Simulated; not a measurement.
# Ca8N4H4, r2SCAN: a self-consistent calculation at fixed positions

Program: an electronic-structure code (development build), plane waves with its own PAW datasets. The cell is strained, with displaced atoms. It was generated, and needn't be a real material.

## Input

Lengths are in Å, energies in eV and positions fractional. Keys for the starting density, mixing and convergence are left out.

```yaml
crystal:
  lattice:
    - [0.024653, 4.975871, 4.999793]
    - [4.972351, 0.022756, 5.00169]
    - [4.977489, 4.982906, 0.017618]
  atoms:
    - { symbol: Ca, position: [0.242229, 0.242761, 0.220666] }
    - { symbol: Ca, position: [0.210954, 0.76544, 0.774221] }
    - { symbol: Ca, position: [0.2192, 0.255618, 0.798067] }
    - { symbol: Ca, position: [0.776762, 0.197229, 0.770135] }
    - { symbol: Ca, position: [0.776537, 0.233688, 0.240497] }
    - { symbol: Ca, position: [0.755984, 0.770636, 0.754939] }
    - { symbol: Ca, position: [0.242909, 0.766062, 0.245001] }
    - { symbol: Ca, position: [0.761063, 0.761779, 0.208977] }
    - { symbol: "N", position: [0.010183, 0.990133, 0.00202] }
    - { symbol: "N", position: [0.499994, 0.015097, 0.990873] }
    - { symbol: "N", position: [0.002268, 0.003576, 0.499688] }
    - { symbol: "N", position: [0.996811, 0.51429, 0.993037] }
    - { symbol: H, position: [0.488006, 0.491233, 0.504049] }
    - { symbol: H, position: [0.982518, 0.516333, 0.501208] }
    - { symbol: H, position: [0.494199, 0.494689, 0.998066] }
    - { symbol: H, position: [0.494314, 0.00398, 0.488628] }
kpoints:
  mp_grid: { grid: [3, 3, 3], shift: [0.0, 0.0, 0.0] }
magnetization:
  spin_polarized: false
scf:
  occupations: { method: fermi_dirac }
  lower_state_search: "off"
hamiltonian:
  pseudopotentials: { kind: paw }
  xc: r2scan
basis:
  ecutwfc: 500
```

## Result

- Free energy: -16191.0396 eV per cell, -1011.9400 eV per atom (its zero depends on the PAW datasets)
- Energy extrapolated to zero smearing: -16191.0396 eV per cell
- Valence electrons: 104
- k-points at the start of the run: 14
- Spin: not polarised

Electrons near each atom are the smooth valence density's integral over a sphere (radii in Å: Ca 1.40, N 1.02, H 0.66). The spheres may overlap, only waves up to 11 Å⁻¹ are summed, and the values aren't ionic charges.

| Atom | Electrons |
|---|---|
| Ca 1 | 8.70 |
| Ca 2 | 8.72 |
| Ca 3 | 8.71 |
| Ca 4 | 8.74 |
| Ca 5 | 8.60 |
| Ca 6 | 8.65 |
| Ca 7 | 8.59 |
| Ca 8 | 8.68 |
| N 9 | 4.88 |
| N 10 | 4.85 |
| N 11 | 4.82 |
| N 12 | 4.88 |
| H 13 | 0.63 |
| H 14 | 0.64 |
| H 15 | 0.64 |
| H 16 | 0.63 |

Long-wave Fourier components of the smooth valence density, as its integral over the cell times exp(-iG·r), in electrons:

| h k l | d, Å | Re | Im |
|---|---|---|---|
| 1 1 1 | 5.769 | -14.4 | 0.37 |
| 0 0 1 | 5.742 | 17.1 | 0.31 |
| 0 1 0 | 5.734 | 14.8 | 0.47 |
| 1 0 0 | 5.731 | 15.8 | -0.17 |
| 1 1 0 | 4.992 | 0.10 | 2.71 |
| 1 0 1 | 4.968 | 0.31 | 0.63 |
| 0 1 1 | 4.963 | -0.10 | 0.23 |
| 2 1 1 | 3.527 | -0.64 | 0.92 |
| 1 2 1 | 3.526 | -0.84 | 3.09 |
| 1 1 2 | 3.522 | -1.66 | 1.77 |
| 0 1 -1 | 3.516 | 1.06 | -2.09 |
| 1 0 -1 | 3.513 | 1.61 | -3.18 |
| 1 -1 0 | 3.501 | 1.17 | 2.20 |
| 2 2 1 | 3.015 | 6.73 | -0.91 |

This state isn't known to be the ground state.
